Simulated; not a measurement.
# Bi2K6, r2SCAN: a self-consistent calculation at fixed positions

Program: an electronic-structure code (development build), plane waves with its own PAW datasets. The cell is strained, with displaced atoms. It was generated, and needn't be a real material.

## Input

Lengths are in Å, energies in eV and positions fractional. Keys for the starting density, mixing and convergence are left out.

```yaml
crystal:
  lattice:
    - [3.090231, 5.386951, -0.013004]
    - [-3.18616, 5.442336, -0.003627]
    - [-0.016594, -0.016992, 11.294259]
  atoms:
    - { symbol: Bi, position: [0.333866, 0.342132, 0.248398] }
    - { symbol: Bi, position: [0.640441, 0.673307, 0.74863] }
    - { symbol: K, position: [0.037247, 0.971525, 0.262314] }
    - { symbol: K, position: [0.010591, 0.998551, 0.758013] }
    - { symbol: K, position: [0.333877, 0.339401, 0.570373] }
    - { symbol: K, position: [0.663542, 0.669479, 0.080686] }
    - { symbol: K, position: [0.331118, 0.339491, 0.910776] }
    - { symbol: K, position: [0.667004, 0.675513, 0.427475] }
kpoints:
  mp_grid: { grid: [4, 4, 2], shift: [0.0, 0.5, 0.5] }
magnetization:
  spin_polarized: false
scf:
  occupations: { method: fermi_dirac }
  lower_state_search: "off"
hamiltonian:
  pseudopotentials: { kind: paw }
  xc: r2scan
basis:
  ecutwfc: 500
```

## Result

- Free energy: -34080.9491 eV per cell, -4260.1186 eV per atom (its zero depends on the PAW datasets)
- Energy extrapolated to zero smearing: -34080.9461 eV per cell
- Valence electrons: 84
- k-points at the start of the run: 16
- Spin: not polarised

Electrons near each atom are the smooth valence density's integral over a sphere (radii in Å: Bi 1.40, K 1.40). The spheres may overlap, only waves up to 11 Å⁻¹ are summed, and the values aren't ionic charges.

| Atom | Electrons |
|---|---|
| Bi 1 | 12.87 |
| Bi 2 | 12.88 |
| K 3 | 7.83 |
| K 4 | 7.84 |
| K 5 | 7.82 |
| K 6 | 7.81 |
| K 7 | 7.81 |
| K 8 | 7.82 |

Long-wave Fourier components of the smooth valence density, as the integral over the cell of the density times exp(-iG·r), in electrons:

| h k l | d, Å | Re | Im |
|---|---|---|---|
| 0 0 1 | 11.294 | -0.89 | 0.29 |
| 0 0 2 | 5.647 | -23.8 | 1.86 |
| 0 1 0 | 5.472 | -12.8 | 2.48 |
| 1 1 0 | 5.414 | -10.4 | -0.70 |
| 1 0 0 | 5.388 | -14.4 | -3.35 |
| 0 1 1 | 4.926 | -8.16 | 0.39 |
| 0 1 -1 | 4.922 | 7.93 | -0.77 |
| 1 1 -1 | 4.888 | -9.91 | -1.15 |
| 1 1 1 | 4.876 | 10.5 | 0.67 |
| 1 0 -1 | 4.871 | 9.30 | 1.42 |
| 1 0 1 | 4.856 | -9.10 | -1.40 |
| 0 1 2 | 3.932 | -7.94 | 0.67 |
| 0 1 -2 | 3.928 | -9.34 | -2.64 |
| 1 1 -2 | 3.914 | -9.44 | -0.42 |

This state isn't known to be the ground state.
